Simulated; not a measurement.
# As2O6Ba5B2Sr, PBE: a self-consistent calculation at fixed positions

Program: an electronic-structure code (development build), plane waves with its own PAW datasets. The cell is a crystal's, with a point defect. It was generated, and needn't be a real material.

## Input

Lengths are in Å, energies in eV and positions fractional. Keys for the starting density, mixing and convergence are left out.

```yaml
crystal:
  lattice:
    - [5.485225, 0.095356, -0.029795]
    - [-2.660032, 4.974833, -0.017782]
    - [-0.073334, -0.092876, 13.790742]
  atoms:
    - { symbol: As, position: [0.998359, 0.995428, 0.996423] }
    - { symbol: As, position: [0.990636, 0.994682, 0.498464] }
    - { symbol: O, position: [0.51715, 0.034706, 0.248617] }
    - { symbol: O, position: [0.483508, 0.527301, 0.751155] }
    - { symbol: O, position: [0.952798, 0.480697, 0.248256] }
    - { symbol: O, position: [0.483468, 0.950576, 0.749997] }
    - { symbol: O, position: [0.52605, 0.483031, 0.250912] }
    - { symbol: O, position: [0.040621, 0.520036, 0.746591] }
    - { symbol: Ba, position: [0.32916, 0.663541, 0.100472] }
    - { symbol: Ba, position: [0.667012, 0.332932, 0.59951] }
    - { symbol: Ba, position: [0.330274, 0.664802, 0.396677] }
    - { symbol: Ba, position: [0.659491, 0.32574, 0.8977] }
    - { symbol: B, position: [0.331516, 0.66802, 0.748299] }
    - { symbol: B, position: [0.665357, 0.331537, 0.254168] }
    - { symbol: Sr, position: [0.999381, 0.000635, 0.249214] }
    - { symbol: Ba, position: [0.003251, 0.007457, 0.751682] }
kpoints:
  mp_grid: { grid: [4, 4, 2], shift: [0.0, 0.5, 0.5] }
magnetization:
  spin_polarized: false
scf:
  occupations: { method: fermi_dirac, width: 0.1434 }
  lower_state_search: "off"
hamiltonian:
  pseudopotentials: { kind: paw }
  xc: pbe
basis:
  ecutwfc: 420
```

## Result

- Free energy: -46742.1305 eV per cell, -2921.3832 eV per atom (its zero depends on the PAW datasets)
- Energy extrapolated to zero smearing: -46742.1282 eV per cell
- Valence electrons: 132
- k-points at the start of the run: 16
- Spin: not polarised

Electrons near each atom are the smooth valence density's integral over a sphere (radii in Å: As 1.40, O 0.95, Ba 1.40, B 1.15, Sr 1.40). The spheres may overlap, only waves up to 11 Å⁻¹ are summed, and the values aren't ionic charges.

| Atom | Electrons |
|---|---|
| As 1 | 13.98 |
| As 2 | 13.97 |
| O 3 | 5.74 |
| O 4 | 5.83 |
| O 5 | 5.80 |
| O 6 | 5.81 |
| O 7 | 5.83 |
| O 8 | 5.80 |
| Ba 9 | 7.35 |
| Ba 10 | 7.35 |
| Ba 11 | 7.35 |
| Ba 12 | 7.35 |
| B 13 | 4.93 |
| B 14 | 4.76 |
| Sr 15 | 7.98 |
| Ba 16 | 7.40 |

Long-wave Fourier components of the smooth valence density, as its integral over the cell times exp(-iG·r), in electrons:

| h k l | d, Å | Re | Im |
|---|---|---|---|
| 0 0 1 | 13.789 | 0.03 | -0.02 |
| 0 0 2 | 6.895 | -18.7 | 0.91 |
| 0 1 0 | 5.020 | 13.8 | 1.12 |
| 1 0 0 | 4.882 | 13.4 | 1.05 |
| 1 -1 0 | 4.745 | 13.3 | 0.59 |
| 0 1 -1 | 4.737 | -3.41 | 0.26 |
| 0 1 1 | 4.698 | 4.14 | -0.44 |
| 1 0 -1 | 4.625 | 3.24 | -0.07 |
| 0 0 3 | 4.596 | -0.10 | 1.26 |
| 1 0 1 | 4.579 | -3.43 | -1.62 |
| 1 -1 -1 | 4.491 | -2.35 | 0.09 |
| 1 -1 1 | 4.483 | 2.65 | -0.97 |
| 0 1 -2 | 4.083 | 21.9 | -1.07 |
| 0 1 2 | 4.033 | 22.2 | 1.11 |

This state isn't known to be the ground state.
